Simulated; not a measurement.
# Mg2Ti2O6, PBE +U: a self-consistent calculation at fixed positions

Program: an electronic-structure code (development build), plane waves with its own PAW datasets. The cell matches entry 9003758 of the Crystallography Open Database, at 0.968 times its volume per atom.

## Input

Lengths are in Å, energies in eV and positions fractional. Keys for the starting density, mixing and convergence are left out.

```yaml
crystal:
  lattice:
    - [2.49932151, 1.44297986, 4.58192789]
    - [-2.49932151, 1.44297986, 4.58192789]
    - [0.0, -2.88596961, 4.58192789]
  atoms:
    - { symbol: Mg, position: [0.35563, 0.35563, 0.35563] }
    - { symbol: Mg, position: [0.64437, 0.64437, 0.64437] }
    - { symbol: Ti, position: [0.14496, 0.14496, 0.14496] }
    - { symbol: Ti, position: [0.85504, 0.85504, 0.85504] }
    - { symbol: O, position: [0.56231, 0.95231, 0.22461] }
    - { symbol: O, position: [0.22461, 0.56231, 0.95231] }
    - { symbol: O, position: [0.95231, 0.22461, 0.56231] }
    - { symbol: O, position: [0.43769, 0.04769, 0.77539] }
    - { symbol: O, position: [0.77539, 0.43769, 0.04769] }
    - { symbol: O, position: [0.04769, 0.77539, 0.43769] }
kpoints:
  mp_grid: { grid: [4, 4, 4], shift: [0.0, 0.0, 0.0] }
magnetization:
  spin_polarized: false
scf:
  occupations: { method: tetrahedron }
hamiltonian:
  pseudopotentials: { kind: paw }
  xc: pbe
  hubbard: { projectors: atomic, sites: [{ species: Ti, l: d, u_eff: 6.14 }] }
basis:
  ecutwfc: 420
```

## Result

- Free energy: -12252.1974 eV per cell, -1225.2197 eV per atom (its zero depends on the PAW datasets)
- Valence electrons: 80
- k-points at the start of the run: 14
- Spin: not polarised

Electrons near each atom are the smooth valence density's integral over a sphere (radii in Å: Mg 1.40, Ti 1.40, O 0.95). The spheres may overlap, only waves up to 11 Å⁻¹ are summed, and the values aren't ionic charges.

| Atom | Electrons |
|---|---|
| Mg 1 | 9.74 |
| Mg 2 | 9.74 |
| Ti 3 | 12.25 |
| Ti 4 | 12.25 |
| O 5 | 5.83 |
| O 6 | 5.83 |
| O 7 | 5.83 |
| O 8 | 5.83 |
| O 9 | 5.83 |
| O 10 | 5.83 |

Eigenvalues of the Hubbard occupation matrices (for one spin):

- Ti 3 3d: 0.26 0.28 0.28 0.51 0.51
- Ti 4 3d: 0.26 0.28 0.28 0.51 0.51

Long-wave Fourier components of the smooth valence density, as its integral over the cell times exp(-iG·r), in electrons:

| h k l | d, Å | Re | Im |
|---|---|---|---|
| 1 1 1 | 4.582 | -3.92 | 0.00 |
| 0 0 1 | 4.129 | 2.81 | 0.00 |
| 0 1 0 | 4.129 | 2.81 | 0.00 |
| 1 0 0 | 4.129 | 2.81 | 0.00 |
| 0 1 1 | 3.663 | -11.0 | 0.00 |
| 1 0 1 | 3.663 | -11.0 | 0.00 |
| 1 1 0 | 3.663 | -11.0 | 0.00 |
| 1 1 2 | 2.692 | -20.9 | 0.00 |
| 1 2 1 | 2.692 | -20.9 | 0.00 |
| 2 1 1 | 2.692 | -20.9 | 0.00 |
| 1 0 -1 | 2.499 | 13.9 | 0.00 |
| 0 1 -1 | 2.499 | 13.9 | 0.00 |
| 1 -1 0 | 2.499 | 13.9 | 0.00 |
| 1 2 2 | 2.321 | -0.68 | 0.00 |

This state isn't known to be the ground state.
